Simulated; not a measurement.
# Os3Hf3Nd2NO3Al, r2SCAN: a self-consistent calculation at fixed positions

Program: an electronic-structure code (development build), plane waves with its own PAW datasets. The cell is a stack of two films. It was generated, and needn't be a real material.

## Input

Lengths are in Å, energies in eV and positions fractional. Keys for the starting density, mixing and convergence are left out.

```yaml
crystal:
  lattice:
    - [3.482204, 0.001012, -0.056437]
    - [0.001012, 3.477916, 0.065182]
    - [-0.267454, 0.308897, 16.39108]
  atoms:
    - { symbol: Os, position: [0.161623, 0.16389, 0.119004] }
    - { symbol: Os, position: [0.123376, 0.118377, 0.312495] }
    - { symbol: Os, position: [0.159117, 0.180183, 0.470341] }
    - { symbol: Hf, position: [0.607082, 0.641119, 0.042563] }
    - { symbol: Hf, position: [0.608671, 0.627346, 0.221977] }
    - { symbol: Hf, position: [0.627728, 0.698861, 0.385219] }
    - { symbol: Nd, position: [0.150841, 0.728098, 0.794174] }
    - { symbol: "N", position: [0.6513, 0.249489, 0.774207] }
    - { symbol: O, position: [0.172307, 0.202618, 0.91441] }
    - { symbol: O, position: [0.67962, 0.757191, 0.904835] }
    - { symbol: Al, position: [0.650903, 0.206029, 0.926448] }
    - { symbol: O, position: [0.114557, 0.749617, 0.625216] }
    - { symbol: Nd, position: [0.613361, 0.277725, 0.609017] }
kpoints:
  mp_grid: { grid: [5, 5, 2], shift: [0.0, 0.5, 0.0] }
magnetization:
  spin_polarized: false
scf:
  occupations: { method: fermi_dirac, width: 0.0161 }
  lower_state_search: standard
hamiltonian:
  pseudopotentials: { kind: paw }
  xc: r2scan
basis:
  ecutwfc: 500
```

## Result

- Free energy: -98714.4464 eV per cell, -7593.4190 eV per atom (its zero depends on the PAW datasets)
- Energy extrapolated to zero smearing: -98714.4345 eV per cell
- Valence electrons: 180
- k-points at the start of the run: 26
- Spin: not polarised

Electrons near each atom are the smooth valence density's integral over a sphere (radii in Å: Os 1.40, Hf 1.40, Nd 1.40, N 1.02, O 0.95, Al 1.40). The spheres may overlap, only waves up to 11 Å⁻¹ are summed, and the values aren't ionic charges.

| Atom | Electrons |
|---|---|
| Os 1 | 14.90 |
| Os 2 | 15.19 |
| Os 3 | 14.91 |
| Hf 4 | 24.25 |
| Hf 5 | 24.12 |
| Hf 6 | 24.40 |
| Nd 7 | 11.53 |
| N 8 | 4.78 |
| O 9 | 5.90 |
| O 10 | 5.95 |
| Al 11 | 5.06 |
| O 12 | 5.64 |
| Nd 13 | 11.60 |

Long-wave Fourier components of the smooth valence density, as its integral over the cell times exp(-iG·r), in electrons:

| h k l | d, Å | Re | Im |
|---|---|---|---|
| 0 0 1 | 16.376 | 2.35 | -38.5 |
| 0 0 2 | 8.188 | -0.70 | 6.96 |
| 0 0 3 | 5.459 | 7.41 | -13.2 |
| 0 0 4 | 4.094 | -10.3 | -9.89 |
| 1 0 0 | 3.481 | -24.5 | 11.9 |
| 0 1 0 | 3.476 | -14.2 | 21.2 |
| 1 0 -1 | 3.428 | -19.5 | -10.5 |
| 0 1 1 | 3.427 | 2.46 | 19.1 |
| 1 0 1 | 3.382 | 2.28 | 21.9 |
| 0 1 -1 | 3.375 | -22.8 | 3.68 |
| 0 0 5 | 3.275 | 21.9 | -18.0 |
| 0 1 2 | 3.244 | -8.83 | 1.52 |
| 1 0 -2 | 3.242 | -2.04 | -4.35 |
| 1 0 2 | 3.167 | -3.49 | 4.38 |

This state isn't known to be the ground state.
